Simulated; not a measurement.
# Sb2Be2Sr2, a composed functional: a self-consistent calculation at fixed positions

Program: an electronic-structure code (development build), plane waves with its own PAW datasets. The cell is a known structure type with other elements put in, at an estimated volume. It was generated, and needn't be a real material.

## Input

Lengths are in Å, energies in eV and positions fractional. Keys for the starting density, mixing and convergence are left out.

```yaml
crystal:
  lattice:
    - [4.452615, 0.0, 0.0]
    - [-2.226307, 3.856078, 0.0]
    - [0.0, 0.0, 10.014086]
  atoms:
    - { symbol: Sb, position: [0.3333, 0.6667, 0.25] }
    - { symbol: Sb, position: [0.6666, 0.3333, 0.75] }
    - { symbol: Be, position: [0.3333, 0.6667, 0.75] }
    - { symbol: Be, position: [0.6666, 0.3333, 0.25] }
    - { symbol: Sr, position: [0.0, 0.0, 0.0] }
    - { symbol: Sr, position: [0.0, 0.0, 0.5] }
kpoints:
  mp_grid: { grid: [5, 5, 2], shift: [0.0, 0.0, 0.5] }
magnetization:
  spin_polarized: false
scf:
  occupations: { method: fermi_dirac }
  lower_state_search: "off"
hamiltonian:
  pseudopotentials: { kind: paw }
  xc: { exchange: r2scan, correlation: pbesol }
basis:
  ecutwfc: 500
```

## Result

- Free energy: -20331.5470 eV per cell, -3388.5912 eV per atom (its zero depends on the PAW datasets)
- Energy extrapolated to zero smearing: -20331.5017 eV per cell
- Valence electrons: 54
- k-points at the start of the run: 9
- Spin: not polarised

Electrons near each atom are the smooth valence density's integral over a sphere (radii in Å: Sb 1.40, Be 1.31, Sr 1.40). The spheres may overlap, only waves up to 11 Å⁻¹ are summed, and the values aren't ionic charges.

| Atom | Electrons |
|---|---|
| Sb 1 | 13.18 |
| Sb 2 | 13.18 |
| Be 3 | 1.58 |
| Be 4 | 1.58 |
| Sr 5 | 7.97 |
| Sr 6 | 7.97 |

Long-wave Fourier components of the smooth valence density, as its integral over the cell times exp(-iG·r), in electrons:

| h k l | d, Å | Re | Im |
|---|---|---|---|
| 0 0 2 | 5.007 | -12.6 | 0.00 |
| 0 1 0 | 3.856 | 0.05 | 0.00 |
| 1 -1 0 | 3.856 | 0.05 | 0.00 |
| 1 0 0 | 3.856 | 0.05 | 0.00 |
| 0 1 1 | 3.599 | 16.3 | 0.00 |
| 0 1 -1 | 3.599 | -16.3 | 0.00 |
| 1 -1 1 | 3.599 | 16.3 | 0.01 |
| 1 -1 -1 | 3.599 | -16.3 | -0.01 |
| 1 0 1 | 3.599 | -16.3 | -0.01 |
| 1 0 -1 | 3.599 | 16.3 | 0.01 |
| 0 1 2 | 3.055 | 19.0 | 0.00 |
| 0 1 -2 | 3.055 | 19.0 | 0.00 |
| 1 0 2 | 3.055 | 19.0 | 0.00 |
| 1 0 -2 | 3.055 | 19.0 | 0.00 |

This state isn't known to be the ground state.
